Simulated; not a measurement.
# Sn2Cd2S8Li4, a composed functional: a self-consistent calculation at fixed positions

Program: an electronic-structure code (development build), plane waves with its own PAW datasets. The cell is strained, with displaced atoms. It was generated, and needn't be a real material.

## Input

Lengths are in Å, energies in eV and positions fractional. Keys for the starting density, mixing and convergence are left out.

```yaml
crystal:
  lattice:
    - [7.659161, -0.01043, -0.006515]
    - [-0.009136, 6.698097, -0.003707]
    - [-0.005314, -0.003452, 6.22563]
  atoms:
    - { symbol: Sn, position: [0.510404, 0.160486, 0.791927] }
    - { symbol: Sn, position: [0.984593, 0.793557, 0.314133] }
    - { symbol: Cd, position: [0.497356, 0.833556, 0.260794] }
    - { symbol: Cd, position: [0.967877, 0.13843, 0.802607] }
    - { symbol: S, position: [0.483785, 0.144735, 0.131252] }
    - { symbol: S, position: [0.015453, 0.794287, 0.738738] }
    - { symbol: S, position: [0.501386, 0.868058, 0.68134] }
    - { symbol: S, position: [0.975964, 0.153521, 0.18576] }
    - { symbol: S, position: [0.288674, 0.365755, 0.6704] }
    - { symbol: S, position: [0.231204, 0.660742, 0.179465] }
    - { symbol: S, position: [0.748014, 0.304549, 0.665042] }
    - { symbol: S, position: [0.767386, 0.63577, 0.163166] }
    - { symbol: Li, position: [0.243697, 0.319965, 0.334635] }
    - { symbol: Li, position: [0.282399, 0.695349, 0.810103] }
    - { symbol: Li, position: [0.741688, 0.302063, 0.31026] }
    - { symbol: Li, position: [0.715476, 0.666841, 0.794048] }
kpoints:
  mp_grid: { grid: [3, 3, 3], shift: [0.5, 0.0, 0.5] }
magnetization:
  spin_polarized: false
scf:
  occupations: { method: fermi_dirac, width: 0.0192 }
  lower_state_search: "off"
hamiltonian:
  pseudopotentials: { kind: paw }
  xc: { exchange: r2scan, correlation: pbe }
basis:
  ecutwfc: 500
```

## Result

- Free energy: -36691.9430 eV per cell, -2293.2464 eV per atom (its zero depends on the PAW datasets)
- Energy extrapolated to zero smearing: -36691.9430 eV per cell
- Valence electrons: 128
- k-points at the start of the run: 14
- Spin: not polarised

Electrons near each atom are the smooth valence density's integral over a sphere (radii in Å: Sn 1.40, Cd 1.40, S 1.32, Li 1.40). The spheres may overlap, only waves up to 11 Å⁻¹ are summed, and the values aren't ionic charges.

| Atom | Electrons |
|---|---|
| Sn 1 | 13.13 |
| Sn 2 | 12.45 |
| Cd 3 | 18.95 |
| Cd 4 | 19.03 |
| S 5 | 5.81 |
| S 6 | 5.41 |
| S 7 | 5.79 |
| S 8 | 5.46 |
| S 9 | 5.49 |
| S 10 | 5.59 |
| S 11 | 5.79 |
| S 12 | 5.60 |
| Li 13 | 3.02 |
| Li 14 | 3.36 |
| Li 15 | 3.22 |
| Li 16 | 2.98 |

Long-wave Fourier components of the smooth valence density, as the integral over the cell of the density times exp(-iG·r), in electrons:

| h k l | d, Å | Re | Im |
|---|---|---|---|
| 1 0 0 | 7.659 | -1.71 | 5.27 |
| 0 1 0 | 6.698 | 26.2 | 3.01 |
| 0 0 1 | 6.226 | 5.16 | 1.13 |
| 1 -1 0 | 5.049 | -6.94 | 9.34 |
| 1 1 0 | 5.035 | 2.55 | -2.27 |
| 1 0 -1 | 4.835 | 3.08 | -7.55 |
| 1 0 1 | 4.827 | -2.11 | 9.89 |
| 0 1 -1 | 4.563 | -31.3 | -11.3 |
| 0 1 1 | 4.558 | 40.5 | -2.01 |
| 1 -1 -1 | 3.922 | 0.04 | -3.48 |
| 1 -1 1 | 3.921 | -0.03 | 8.16 |
| 1 1 -1 | 3.919 | 7.69 | -16.4 |
| 1 1 1 | 3.911 | -3.49 | 9.44 |
| 2 0 0 | 3.830 | 40.4 | 9.42 |

This state isn't known to be the ground state.
